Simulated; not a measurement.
# NaO2Rh, PBE with spin-orbit coupling: a self-consistent calculation at fixed positions

Program: an electronic-structure code (development build), plane waves with its own PAW datasets. The cell matches entry 1540092 of the Crystallography Open Database, at 1.012 times its volume per atom.

## Input

Lengths are in Å, energies in eV and positions fractional. Keys for the starting density, mixing and convergence are left out.

```yaml
crystal:
  lattice:
    - [3.10996, 0.0, 0.0]
    - [-1.55498, 2.693307, 0.0]
    - [0.0, -1.795535, 5.197321]
  atoms:
    - { symbol: Na, position: [0.0, 0.0, 0.0] }
    - { symbol: O, position: [0.234, 0.468, 0.702] }
    - { symbol: O, position: [0.766, 0.532, 0.298] }
    - { symbol: Rh, position: [0.5, 0.0, 0.5], spin: 1, spin_axis: [0.0, -0.32654, 0.94518] }
kpoints:
  mp_grid: { grid: [7, 7, 4], shift: [0.0, 0.0, 0.5] }
magnetization:
  noncollinear: true
  spin_orbit: true
scf:
  occupations: { method: fermi_dirac }
hamiltonian:
  pseudopotentials: { kind: paw_fr }
  xc: pbe
basis:
  ecutwfc: 420
```

## Result

- Free energy: -9025.5611 eV per cell, -2256.3903 eV per atom (its zero depends on the PAW datasets)
- Energy extrapolated to zero smearing: -9025.5609 eV per cell
- Valence electrons: 38
- k-points at the start of the run: 56
- Spin: spinor wavefunctions, with every site's spin moment under 0.01 μB

Electrons near each atom are the smooth valence density's integral over a sphere (radii in Å: Na 1.40, O 0.95, Rh 1.40). The spheres may overlap, only waves up to 11 Å⁻¹ are summed, and the values aren't ionic charges.

| Atom | Electrons |
|---|---|
| Na 1 | 8.51 |
| O 2 | 5.67 |
| O 3 | 5.67 |
| Rh 4 | 16.57 |

Long-wave Fourier components of the smooth valence density, as its integral over the cell times exp(-iG·r), in electrons:

| h k l | d, Å | Re | Im |
|---|---|---|---|
| 0 0 1 | 5.197 | -9.62 | 0.00 |
| 0 1 -1 | 2.654 | -2.42 | 0.00 |
| 1 0 0 | 2.654 | -2.42 | 0.00 |
| 1 -1 0 | 2.654 | -2.42 | 0.00 |
| 0 0 2 | 2.599 | 8.87 | 0.00 |
| 0 1 0 | 2.546 | 7.61 | 0.00 |
| 1 0 -1 | 2.546 | 7.61 | 0.00 |
| 1 -1 1 | 2.546 | 7.61 | 0.00 |
| 0 1 -2 | 2.216 | 19.8 | 0.00 |
| 1 0 1 | 2.216 | 19.8 | 0.00 |
| 1 -1 -1 | 2.216 | 19.8 | 0.00 |
| 0 1 1 | 2.038 | 1.38 | 0.00 |
| 1 0 -2 | 2.038 | 1.38 | 0.00 |
| 1 -1 2 | 2.038 | 1.38 | 0.00 |

This state isn't known to be the ground state.
